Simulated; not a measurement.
# Te, B3LYP: a self-consistent calculation at fixed positions

Program: an electronic-structure code (development build), plane waves with its own PAW datasets. The system is an isolated atom, molecule or cluster in a periodic box.

## Input

Lengths are in Å, energies in eV and positions fractional. Keys for the starting density, mixing and convergence are left out.

```yaml
crystal:
  lattice:
    - [9.30626, 0.0, 0.0]
    - [0.0, 9.30626, 0.0]
    - [0.0, 0.0, 9.30626]
  atoms:
    - { symbol: Te, position: [0.5, 0.5, 0.5], spin: 2.0 }
kpoints:
  mp_grid: { grid: [1, 1, 1], shift: [0, 0, 0] }
magnetization:
  spin_polarized: true
scf:
  occupations: { method: fermi_dirac }
hamiltonian:
  pseudopotentials: { kind: paw }
  xc: b3lyp
basis:
  ecutwfc: 420
```

## Result

- Free energy: -6993.0031 eV per cell, -6993.0031 eV per atom (its zero depends on the PAW datasets)
- Energy extrapolated to zero smearing: -6993.0027 eV per cell
- Valence electrons: 16
- k-points at the start of the run: 1
- Spin: collinear
- Total spin moment of the cell: about 2.0 μB

Electrons near each atom are the smooth valence density's integral over a sphere (radii in Å: Te 1.40). The spheres may overlap, only waves up to 11 Å⁻¹ are summed, and the values aren't ionic charges. The spin moments are the program's own, from other spheres that don't overlap.

| Atom | Electrons | Spin moment, μB |
|---|---|---|
| Te 1 | 13.82 | 2.00 |

Long-wave Fourier components of the smooth valence density, as its integral over the cell times exp(-iG·r), in electrons:

| h k l | d, Å | Re | Im |
|---|---|---|---|
| 0 0 1 | 9.306 | -14.9 | 0.00 |
| 0 1 0 | 9.306 | -14.9 | 0.00 |
| 1 0 0 | 9.306 | -14.9 | 0.00 |
| 0 1 1 | 6.580 | 14.1 | 0.00 |
| 0 1 -1 | 6.580 | 13.9 | 0.00 |
| 1 0 1 | 6.580 | 14.1 | 0.00 |
| 1 0 -1 | 6.580 | 13.9 | 0.00 |
| 1 1 0 | 6.580 | 13.9 | 0.00 |
| 1 -1 0 | 6.580 | 14.1 | 0.00 |
| 1 1 1 | 5.373 | -13.2 | 0.00 |
| 1 1 -1 | 5.373 | -12.9 | 0.00 |
| 1 -1 1 | 5.373 | -13.2 | 0.00 |
| 1 -1 -1 | 5.373 | -13.2 | 0.00 |
| 0 0 2 | 4.653 | 12.4 | 0.00 |

This state isn't known to be the ground state.
